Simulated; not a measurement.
# Pt2Br2, HSE06: a self-consistent calculation at fixed positions

Program: an electronic-structure code (development build), plane waves with its own PAW datasets. The cell is a known structure type with other elements put in, at an estimated volume. It was generated, and needn't be a real material.

## Input

Lengths are in Å, energies in eV and positions fractional. Keys for the starting density, mixing and convergence are left out.

```yaml
crystal:
  lattice:
    - [2.102339, 3.641357, 0.0]
    - [-2.102339, 3.641357, 0.0]
    - [0.0, 0.0, 5.585515]
  atoms:
    - { symbol: Pt, position: [0.0, 0.0, 0.0] }
    - { symbol: Pt, position: [0.0, 0.0, 0.5] }
    - { symbol: Br, position: [0.3333, 0.3334, 0.25] }
    - { symbol: Br, position: [0.6666, 0.6667, 0.75] }
kpoints:
  mp_grid: { grid: [3, 3, 2], shift: [0, 0, 0] }
magnetization:
  spin_polarized: false
scf:
  occupations: { method: methfessel_paxton, width: 0.1651 }
hamiltonian:
  pseudopotentials: { kind: paw }
  xc: hse06
basis:
  ecutwfc: 420
```

## Result

The hybrid ran on the mesh above. Its free energy and density were then corrected to a 5×5×3 mesh, by adding the change that a PBE run showed between the two meshes.

- Free energy: -30617.9979 eV per cell, -7654.4995 eV per atom (its zero depends on the PAW datasets)
- Valence electrons: 50
- k-points at the start of the run: 8
- Spin: not polarised

Electrons near each atom are the smooth valence density's integral over a sphere (radii in Å: Pt 1.40, Br 1.40). The spheres may overlap, only waves up to 11 Å⁻¹ are summed, and the values aren't ionic charges.

| Atom | Electrons |
|---|---|
| Pt 1 | 16.82 |
| Pt 2 | 16.82 |
| Br 3 | 6.03 |
| Br 4 | 6.03 |

Long-wave Fourier components of the smooth valence density, as its integral over the cell times exp(-iG·r), in electrons:

| h k l | d, Å | Re | Im |
|---|---|---|---|
| 0 1 0 | 3.641 | 21.6 | 0.00 |
| 1 0 0 | 3.641 | 21.6 | 0.00 |
| 1 1 0 | 3.641 | 21.6 | 0.00 |
| 0 1 1 | 3.050 | -4.92 | 0.00 |
| 0 1 -1 | 3.050 | 4.92 | 0.00 |
| 1 0 1 | 3.050 | -4.92 | 0.00 |
| 1 0 -1 | 3.050 | 4.92 | 0.00 |
| 1 1 1 | 3.050 | 4.92 | 0.00 |
| 1 1 -1 | 3.050 | -4.92 | 0.00 |
| 0 0 2 | 2.793 | 15.6 | 0.00 |
| 0 1 2 | 2.216 | 16.4 | 0.00 |
| 0 1 -2 | 2.216 | 16.4 | 0.00 |
| 1 0 2 | 2.216 | 16.4 | 0.00 |
| 1 0 -2 | 2.216 | 16.4 | 0.00 |

This state isn't known to be the ground state.
